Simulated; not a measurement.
# Pd2Sn2, r2SCAN: a self-consistent calculation at fixed positions

Program: an electronic-structure code (development build), plane waves with its own PAW datasets. The cell is a known structure type with other elements put in, at an estimated volume. It was generated, and needn't be a real material.

## Input

Lengths are in Å, energies in eV and positions fractional. Keys for the starting density, mixing and convergence are left out.

```yaml
crystal:
  lattice:
    - [4.124895, 0.0, 0.0]
    - [-2.062447, 3.572266, 0.0]
    - [0.0, 0.0, 5.269903]
  atoms:
    - { symbol: Pd, position: [0.0, 0.0, 0.0] }
    - { symbol: Pd, position: [0.0, 0.0, 0.5] }
    - { symbol: Sn, position: [0.3333, 0.6667, 0.25] }
    - { symbol: Sn, position: [0.6666, 0.3333, 0.75] }
kpoints:
  mp_grid: { grid: [5, 5, 4], shift: [0.0, 0.0, 0.5] }
magnetization:
  spin_polarized: false
scf:
  occupations: { method: gaussian, width: 0.026 }
  lower_state_search: "off"
hamiltonian:
  pseudopotentials: { kind: paw }
  xc: r2scan
basis:
  ecutwfc: 500
```

## Result

- Free energy: -26050.6329 eV per cell, -6512.6582 eV per atom (its zero depends on the PAW datasets)
- Energy extrapolated to zero smearing: -26050.6318 eV per cell
- Valence electrons: 64
- k-points at the start of the run: 18
- Spin: not polarised

Electrons near each atom are the smooth valence density's integral over a sphere (radii in Å: Pd 1.40, Sn 1.40). The spheres may overlap, only waves up to 11 Å⁻¹ are summed, and the values aren't ionic charges.

| Atom | Electrons |
|---|---|
| Pd 1 | 17.56 |
| Pd 2 | 17.56 |
| Sn 3 | 12.32 |
| Sn 4 | 12.32 |

Long-wave Fourier components of the smooth valence density, as the integral over the cell of the density times exp(-iG·r), in electrons:

| h k l | d, Å | Re | Im |
|---|---|---|---|
| 0 1 0 | 3.572 | 17.0 | 0.00 |
| 1 0 0 | 3.572 | 17.0 | 0.00 |
| 1 -1 0 | 3.572 | 17.0 | 0.00 |
| 0 1 1 | 2.957 | 13.9 | 0.00 |
| 0 1 -1 | 2.957 | -13.9 | 0.00 |
| 1 0 1 | 2.957 | -13.9 | 0.00 |
| 1 0 -1 | 2.957 | 13.9 | 0.00 |
| 1 -1 1 | 2.957 | 13.9 | 0.00 |
| 1 -1 -1 | 2.957 | -13.9 | 0.00 |
| 0 0 2 | 2.635 | 6.32 | 0.00 |
| 0 1 2 | 2.120 | 21.7 | 0.00 |
| 0 1 -2 | 2.120 | 21.7 | 0.00 |
| 1 0 2 | 2.120 | 21.7 | 0.00 |
| 1 0 -2 | 2.120 | 21.7 | 0.00 |

This state isn't known to be the ground state.
